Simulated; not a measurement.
# BaMg2Li2Si2, a composed functional: a self-consistent calculation at fixed positions

Program: an electronic-structure code (development build), plane waves with its own PAW datasets. The cell is a slab in vacuum. It was generated, and needn't be a real material.

## Input

Lengths are in Å, energies in eV and positions fractional. Keys for the starting density, mixing and convergence are left out.

```yaml
crystal:
  lattice:
    - [4.779089, 0.0, 0.0]
    - [2.097624, 3.959336, 0.0]
    - [0.0, 0.0, 23.40183224]
  atoms:
    - { symbol: Ba, position: [0.693078, 0.744585, 0.63678058] }
    - { symbol: Mg, position: [0.693049, 0.65515, 0.48468599] }
    - { symbol: Mg, position: [0.066311, 0.018801, 0.41387835] }
    - { symbol: Li, position: [0.379632, 0.377248, 0.36321942] }
    - { symbol: Li, position: [0.306675, 0.460405, 0.53579161] }
    - { symbol: Si, position: [0.708307, 0.738758, 0.37339931] }
    - { symbol: Si, position: [0.068068, 0.997469, 0.52833279] }
kpoints:
  mp_grid: { grid: [4, 5, 1], shift: [0.0, 0.5, 0.0] }
magnetization:
  spin_polarized: false
scf:
  occupations: { method: fermi_dirac }
  lower_state_search: "off"
hamiltonian:
  pseudopotentials: { kind: paw }
  xc:
    exchange: { pbe: { weight: 1.0, kappa: 0.607, mu: 0.1228 } }
    correlation: pbesol
efield:
  axis: 3
  dipole_correction: true
basis:
  ecutwfc: 420
```

## Result

- Free energy: -11328.7637 eV per cell, -1618.3948 eV per atom (its zero depends on the PAW datasets)
- Energy extrapolated to zero smearing: -11328.6774 eV per cell
- Valence electrons: 44
- k-points at the start of the run: 11
- Spin: not polarised

Electrons near each atom are the smooth valence density's integral over a sphere (radii in Å: Ba 1.40, Mg 1.40, Li 1.40, Si 1.40). The spheres may overlap, only waves up to 11 Å⁻¹ are summed, and the values aren't ionic charges.

| Atom | Electrons |
|---|---|
| Ba 1 | 7.32 |
| Mg 2 | 8.97 |
| Mg 3 | 8.94 |
| Li 4 | 2.62 |
| Li 5 | 2.95 |
| Si 6 | 3.08 |
| Si 7 | 3.18 |

Long-wave Fourier components of the smooth valence density, as its integral over the cell times exp(-iG·r), in electrons:

| h k l | d, Å | Re | Im |
|---|---|---|---|
| 0 0 1 | 23.402 | -36.2 | -2.39 |
| 0 0 2 | 11.701 | 18.3 | 5.34 |
| 0 0 3 | 7.801 | -1.87 | -7.77 |
| 0 0 4 | 5.851 | -5.16 | 7.85 |
| 0 0 5 | 4.680 | 2.85 | -4.99 |
| 1 0 0 | 4.223 | 1.84 | 7.02 |
| 1 0 1 | 4.156 | -5.79 | -8.74 |
| 1 0 -1 | 4.156 | 1.57 | -2.43 |
| 1 0 2 | 3.972 | 6.63 | 7.89 |
| 1 0 -2 | 3.972 | -2.17 | -2.55 |
| 0 1 0 | 3.959 | 1.58 | 10.8 |
| 1 1 0 | 3.957 | -2.13 | -9.68 |
| 0 1 1 | 3.904 | -4.26 | -11.6 |
| 0 1 -1 | 3.904 | 2.14 | -6.32 |

This state isn't known to be the ground state.
